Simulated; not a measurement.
# Ba2O3F2As2, PBE: a self-consistent calculation at fixed positions

Program: an electronic-structure code (development build), plane waves with its own PAW datasets. The cell is a crystal's, with a point defect. It was generated, and needn't be a real material.

## Input

Lengths are in Å, energies in eV and positions fractional. Keys for the starting density, mixing and convergence are left out.

```yaml
crystal:
  lattice:
    - [5.301968, -0.123095, 0.048008]
    - [2.785602, -5.922723, 0.077888]
    - [-0.045258, 0.04645, -5.103119]
  atoms:
    - { symbol: Ba, position: [0.879501, 0.255308, 0.746777] }
    - { symbol: Ba, position: [0.140542, 0.737768, 0.239863] }
    - { symbol: O, position: [0.257677, 0.021937, 0.989853] }
    - { symbol: O, position: [0.704441, 0.001543, 0.992605] }
    - { symbol: O, position: [0.282353, 0.996781, 0.501058] }
    - { symbol: F, position: [0.231295, 0.525049, 0.744214] }
    - { symbol: F, position: [0.754199, 0.483806, 0.253763] }
    - { symbol: As, position: [0.560112, 0.869791, 0.738457] }
    - { symbol: As, position: [0.424603, 0.138473, 0.226512] }
kpoints:
  mp_grid: { grid: [4, 3, 4], shift: [0.5, 0.5, 0.5] }
magnetization:
  spin_polarized: false
scf:
  occupations: { method: fermi_dirac }
  lower_state_search: "off"
hamiltonian:
  pseudopotentials: { kind: paw }
  xc: pbe
total_charge: 1
basis:
  ecutwfc: 420
```

## Result

- Free energy: -24943.9400 eV per cell, -2771.5489 eV per atom (its zero depends on the PAW datasets)
- Energy extrapolated to zero smearing: -24943.9222 eV per cell
- Valence electrons: 81
- k-points at the start of the run: 24
- Spin: not polarised

Electrons near each atom are the smooth valence density's integral over a sphere (radii in Å: Ba 1.40, O 0.95, F 0.96, As 1.40). The spheres may overlap, only waves up to 11 Å⁻¹ are summed, and the values aren't ionic charges.

| Atom | Electrons |
|---|---|
| Ba 1 | 7.46 |
| Ba 2 | 7.37 |
| O 3 | 5.81 |
| O 4 | 5.80 |
| O 5 | 5.79 |
| F 6 | 6.63 |
| F 7 | 6.62 |
| As 8 | 14.66 |
| As 9 | 14.62 |

Long-wave Fourier components of the smooth valence density, as its integral over the cell times exp(-iG·r), in electrons:

| h k l | d, Å | Re | Im |
|---|---|---|---|
| 0 1 0 | 5.856 | 19.8 | -0.81 |
| 0 0 1 | 5.102 | 6.21 | 0.79 |
| 1 1 0 | 4.912 | -16.6 | -6.32 |
| 1 0 0 | 4.745 | -15.8 | -6.99 |
| 0 1 -1 | 3.881 | 14.2 | -3.64 |
| 0 1 1 | 3.813 | -2.57 | -0.96 |
| 1 1 -1 | 3.581 | -5.46 | 6.38 |
| 1 1 1 | 3.498 | 1.53 | 5.32 |
| 1 0 -1 | 3.489 | 2.26 | 2.97 |
| 1 0 1 | 3.460 | -4.42 | 3.75 |
| 1 2 0 | 3.214 | -17.6 | -4.41 |
| 1 -1 0 | 3.076 | -15.5 | -4.75 |
| 0 2 0 | 2.928 | 14.6 | -1.85 |
| 1 2 -1 | 2.751 | -34.0 | 6.91 |

This state isn't known to be the ground state.
